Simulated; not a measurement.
# Cu2Cr2S4, r2SCAN +U: a self-consistent calculation at fixed positions

Program: an electronic-structure code (development build), plane waves with its own PAW datasets. The cell matches entry 9012113 of the Crystallography Open Database, at 0.986 times its volume per atom.

## Input

Lengths are in Å, energies in eV and positions fractional. Keys for the starting density, mixing and convergence are left out.

```yaml
crystal:
  lattice:
    - [0.0, 2.00063466, 12.40732322]
    - [3.46518666, 0.0, 0.0]
    - [0.0, -2.0006247, 6.20366161]
  atoms:
    - { symbol: Cu, position: [0.1481, 0.0, 0.1481] }
    - { symbol: Cu, position: [0.6481, 0.5, 0.1481] }
    - { symbol: Cr, position: [0.0, 0.0, 0.0] }
    - { symbol: Cr, position: [0.5, 0.5, 0.0] }
    - { symbol: S, position: [0.2657, 0.0, 0.2657] }
    - { symbol: S, position: [0.7657, 0.5, 0.2657] }
    - { symbol: S, position: [0.2425, 0.5, 0.7425] }
    - { symbol: S, position: [0.7425, 0.0, 0.7425] }
kpoints:
  mp_grid: { grid: [3, 5, 6], shift: [0.5, 0.0, 0.0] }
magnetization:
  spin_polarized: true
scf:
  occupations: { method: fermi_dirac }
hamiltonian:
  pseudopotentials: { kind: paw }
  xc: r2scan
  hubbard:
    projectors: all-electron-ortho-atomic
    sites:
      - { species: Cr, l: d, u_eff: 5.94 }
      - { species: Cu, l: d, u_eff: 1.84 }
basis:
  ecutwfc: 500
```

## Result

- Free energy: -23650.4243 eV per cell, -2956.3030 eV per atom (its zero depends on the PAW datasets)
- Energy extrapolated to zero smearing: -23650.4175 eV per cell
- Valence electrons: 90
- k-points at the start of the run: 30
- Spin: collinear
- Total spin moment of the cell: about 6.0 μB

Electrons near each atom are the smooth valence density's integral over a sphere (radii in Å: Cu 1.40, Cr 1.40, S 1.32). The spheres may overlap, only waves up to 11 Å⁻¹ are summed, and the values aren't ionic charges. The spin moments are the program's own, from other spheres that don't overlap.

| Atom | Electrons | Spin moment, μB |
|---|---|---|
| Cu 1 | 18.65 | -0.09 |
| Cu 2 | 18.65 | -0.09 |
| Cr 3 | 13.41 | 3.19 |
| Cr 4 | 13.41 | 3.19 |
| S 5 | 5.59 | -0.23 |
| S 6 | 5.59 | -0.23 |
| S 7 | 5.61 | -0.18 |
| S 8 | 5.61 | -0.18 |

Long-wave Fourier components of the smooth valence density, as its integral over the cell times exp(-iG·r), in electrons:

| h k l | d, Å | Re | Im |
|---|---|---|---|
| 2 0 1 | 6.204 | -4.03 | -12.4 |
| 4 0 2 | 3.102 | 31.7 | 20.6 |
| 0 0 1 | 2.963 | 35.1 | -23.2 |
| 1 1 0 | 2.963 | 35.1 | -23.2 |
| 1 -1 0 | 2.963 | 35.1 | -23.2 |
| 2 0 0 | 2.856 | 0.32 | -26.8 |
| 1 1 1 | 2.856 | 0.32 | -26.8 |
| 1 -1 1 | 2.856 | 0.32 | -26.8 |
| 2 0 2 | 2.522 | 1.09 | 14.0 |
| 3 1 1 | 2.522 | 1.10 | 14.0 |
| 3 -1 1 | 2.522 | 1.10 | 14.0 |
| 4 0 1 | 2.336 | 11.7 | 25.8 |
| 3 1 2 | 2.336 | 11.7 | 25.8 |
| 3 -1 2 | 2.336 | 11.7 | 25.8 |

This state isn't known to be the ground state.
